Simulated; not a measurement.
# InS2K, Hartree-Fock: a self-consistent calculation at fixed positions

Program: an electronic-structure code (development build), plane waves with its own PAW datasets. The cell is a known structure type with other elements put in, then strained and with its atoms displaced. It was generated, and needn't be a real material.

## Input

Lengths are in Å, energies in eV and positions fractional. Keys for the starting density, mixing and convergence are left out.

```yaml
crystal:
  lattice:
    - [1.970098, 3.463825, 0.032383]
    - [-2.121306, 3.551125, 0.07619]
    - [-0.030238, -2.222923, 7.699981]
  atoms:
    - { symbol: In, position: [0.493461, 0.518604, 0.502871] }
    - { symbol: S, position: [0.238111, 0.236944, 0.699424] }
    - { symbol: S, position: [0.775827, 0.771535, 0.303189] }
    - { symbol: K, position: [0.003412, 0.982048, 0.005511] }
kpoints:
  mp_grid: { grid: [3, 3, 2], shift: [0, 0, 0] }
magnetization:
  spin_polarized: false
scf:
  occupations: { method: fermi_dirac }
hamiltonian:
  pseudopotentials: { kind: paw }
  xc: hf
basis:
  ecutwfc: 420
```

## Result

The hybrid ran on the mesh above. Its free energy and density were then corrected to a 5×5×3 mesh, by adding the change that a PBE run showed between the two meshes.

- Free energy: -8841.4204 eV per cell, -2210.3551 eV per atom (its zero depends on the PAW datasets)
- Valence electrons: 34
- k-points at the start of the run: 10
- Spin: not polarised

Electrons near each atom are the smooth valence density's integral over a sphere (radii in Å: In 1.40, S 1.32, K 1.40). The spheres may overlap, only waves up to 11 Å⁻¹ are summed, and the values aren't ionic charges.

| Atom | Electrons |
|---|---|
| In 1 | 10.96 |
| S 2 | 5.31 |
| S 3 | 5.31 |
| K 4 | 7.81 |

Long-wave Fourier components of the smooth valence density, as the integral over the cell of the density times exp(-iG·r), in electrons:

| h k l | d, Å | Re | Im |
|---|---|---|---|
| 0 0 1 | 7.732 | -7.16 | -0.04 |
| 0 0 2 | 3.866 | 8.82 | -0.64 |
| 0 1 0 | 3.574 | -1.91 | 1.62 |
| 1 1 -1 | 3.450 | -1.98 | 1.14 |
| 1 0 0 | 3.428 | -1.80 | -0.49 |
| 0 1 -1 | 3.405 | 7.29 | 0.12 |
| 1 1 0 | 3.382 | 7.35 | 0.34 |
| 1 0 -1 | 3.325 | 7.35 | 0.78 |
| 0 1 1 | 3.104 | 17.9 | -0.80 |
| 1 0 1 | 2.973 | 17.1 | -0.36 |
| 1 1 -2 | 2.960 | 17.0 | 0.25 |
| 1 1 1 | 2.837 | 0.20 | 0.75 |
| 0 1 -2 | 2.799 | 0.08 | 1.41 |
| 1 0 -2 | 2.781 | 0.04 | -0.40 |

This state isn't known to be the ground state.
